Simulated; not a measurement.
# H2BaGa2, PBE: a self-consistent calculation at fixed positions

Program: an electronic-structure code (development build), plane waves with its own PAW datasets. The cell matches entry 4123998 of the Crystallography Open Database, at 0.998 times its volume per atom.

## Input

Lengths are in Å, energies in eV and positions fractional. Keys for the starting density, mixing and convergence are left out.

```yaml
crystal:
  lattice:
    - [2.263047, 3.91971, 0.0]
    - [-2.263047, 3.91971, 0.0]
    - [0.0, 0.0, 4.89639]
  atoms:
    - { symbol: H, position: [0.3333, 0.3334, 0.1232] }
    - { symbol: H, position: [0.6667, 0.6666, 0.8768] }
    - { symbol: Ba, position: [0.0, 0.0, 0.0] }
    - { symbol: Ga, position: [0.3333, 0.3334, 0.468] }
    - { symbol: Ga, position: [0.6667, 0.6666, 0.532] }
kpoints:
  mp_grid: { grid: [5, 5, 4], shift: [0.0, 0.0, 0.5] }
magnetization:
  spin_polarized: false
scf:
  occupations: { method: fermi_dirac }
  lower_state_search: "off"
hamiltonian:
  pseudopotentials: { kind: paw }
  xc: pbe
basis:
  ecutwfc: 420
```

## Result

- Free energy: -13549.5580 eV per cell, -2709.9116 eV per atom (its zero depends on the PAW datasets)
- Energy extrapolated to zero smearing: -13549.5502 eV per cell
- Valence electrons: 38
- k-points at the start of the run: 30
- Spin: not polarised

Electrons near each atom are the smooth valence density's integral over a sphere (radii in Å: H 0.66, Ba 1.40, Ga 1.40). The spheres may overlap, only waves up to 11 Å⁻¹ are summed, and the values aren't ionic charges.

| Atom | Electrons |
|---|---|
| H 1 | 0.67 |
| H 2 | 0.67 |
| Ba 3 | 7.38 |
| Ga 4 | 12.13 |
| Ga 5 | 12.13 |

Long-wave Fourier components of the smooth valence density, as its integral over the cell times exp(-iG·r), in electrons:

| h k l | d, Å | Re | Im |
|---|---|---|---|
| 0 0 1 | 4.896 | -14.3 | 0.00 |
| 0 1 0 | 3.920 | -6.09 | 0.00 |
| 1 0 0 | 3.920 | -6.08 | 0.00 |
| 1 1 0 | 3.920 | -6.08 | 0.00 |
| 0 1 1 | 3.060 | 7.96 | 0.00 |
| 0 1 -1 | 3.060 | 16.1 | 0.00 |
| 1 0 1 | 3.060 | 7.95 | 0.00 |
| 1 0 -1 | 3.060 | 16.1 | 0.00 |
| 1 1 1 | 3.060 | 16.1 | 0.00 |
| 1 1 -1 | 3.060 | 7.95 | 0.00 |
| 0 0 2 | 2.448 | 17.0 | 0.00 |
| 1 2 0 | 2.263 | 17.8 | 0.00 |
| 1 -1 0 | 2.263 | 17.8 | 0.00 |
| 2 1 0 | 2.263 | 17.8 | 0.00 |

This state isn't known to be the ground state.
